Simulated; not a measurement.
# Re2Ga2Si2, PBEsol +U with spin-orbit coupling: a self-consistent calculation at fixed positions

Program: an electronic-structure code (development build), plane waves with its own PAW datasets. The cell is strained, with displaced atoms. It was generated, and needn't be a real material.

## Input

Lengths are in Å, energies in eV and positions fractional. Keys for the starting density, mixing and convergence are left out.

```yaml
crystal:
  lattice:
    - [3.061841, 0.02177, 0.037608]
    - [0.02177, 3.105728, -0.082274]
    - [0.094826, -0.20745, 7.859133]
  atoms:
    - { symbol: Re, position: [0.692708, 0.789631, 0.732139], spin: 2, spin_axis: [0.01206, -0.02638, 0.99958] }
    - { symbol: Re, position: [0.238882, 0.273962, 0.263261], spin: 2, spin_axis: [0.01206, -0.02638, 0.99958] }
    - { symbol: Ga, position: [0.378748, 0.215976, 0.908927] }
    - { symbol: Ga, position: [0.716369, 0.753132, 0.084215] }
    - { symbol: Si, position: [0.714357, 0.692821, 0.39966] }
    - { symbol: Si, position: [0.225404, 0.193906, 0.56315] }
kpoints:
  mp_grid: { grid: [6, 6, 3], shift: [0.5, 0.0, 0.5] }
magnetization:
  noncollinear: true
  spin_orbit: true
scf:
  occupations: { method: fermi_dirac }
hamiltonian:
  pseudopotentials: { kind: paw_fr }
  xc: pbesol
  hubbard:
    projectors: all-electron-ortho-atomic
    sites: [{ species: Re, l: d, u_eff: 3.67 }]
basis:
  ecutwfc: 420
```

## Result

- Free energy: -30247.1234 eV per cell, -5041.1872 eV per atom (its zero depends on the PAW datasets)
- Energy extrapolated to zero smearing: -30247.1218 eV per cell
- Valence electrons: 64
- k-points at the start of the run: 108
- Spin: spinor wavefunctions, with every site's spin moment under 0.01 μB

Electrons near each atom are the smooth valence density's integral over a sphere (radii in Å: Re 1.40, Ga 1.40, Si 1.40). The spheres may overlap, only waves up to 11 Å⁻¹ are summed, and the values aren't ionic charges.

| Atom | Electrons |
|---|---|
| Re 1 | 14.37 |
| Re 2 | 14.48 |
| Ga 3 | 13.22 |
| Ga 4 | 12.80 |
| Si 5 | 4.57 |
| Si 6 | 4.23 |

Eigenvalues of the Hubbard occupation matrices (spin and orbital together):

- Re 1 5d: 0.51 0.51 0.55 0.55 0.70 0.70 0.74 0.74 0.78 0.78
- Re 2 5d: 0.51 0.51 0.60 0.60 0.71 0.71 0.74 0.74 0.75 0.75

Long-wave Fourier components of the smooth valence density, as its integral over the cell times exp(-iG·r), in electrons:

| h k l | d, Å | Re | Im |
|---|---|---|---|
| 0 0 1 | 7.849 | 12.3 | -0.23 |
| 0 0 2 | 3.925 | -9.35 | 0.30 |
| 0 1 0 | 3.102 | 2.98 | 0.02 |
| 1 0 0 | 3.061 | -11.2 | 2.06 |
| 0 1 -1 | 2.939 | 7.33 | -4.35 |
| 1 0 1 | 2.876 | -13.4 | -3.42 |
| 0 1 1 | 2.834 | -3.74 | 4.73 |
| 1 0 -1 | 2.828 | -0.13 | 7.93 |
| 0 0 3 | 2.616 | 2.78 | 0.03 |
| 0 1 -2 | 2.499 | -15.8 | 0.19 |
| 1 0 2 | 2.443 | 12.1 | -1.57 |
| 1 0 -2 | 2.385 | -14.8 | 5.17 |
| 0 1 2 | 2.373 | 15.9 | 1.34 |
| 1 1 0 | 2.196 | -24.6 | 2.34 |

This state isn't known to be the ground state.
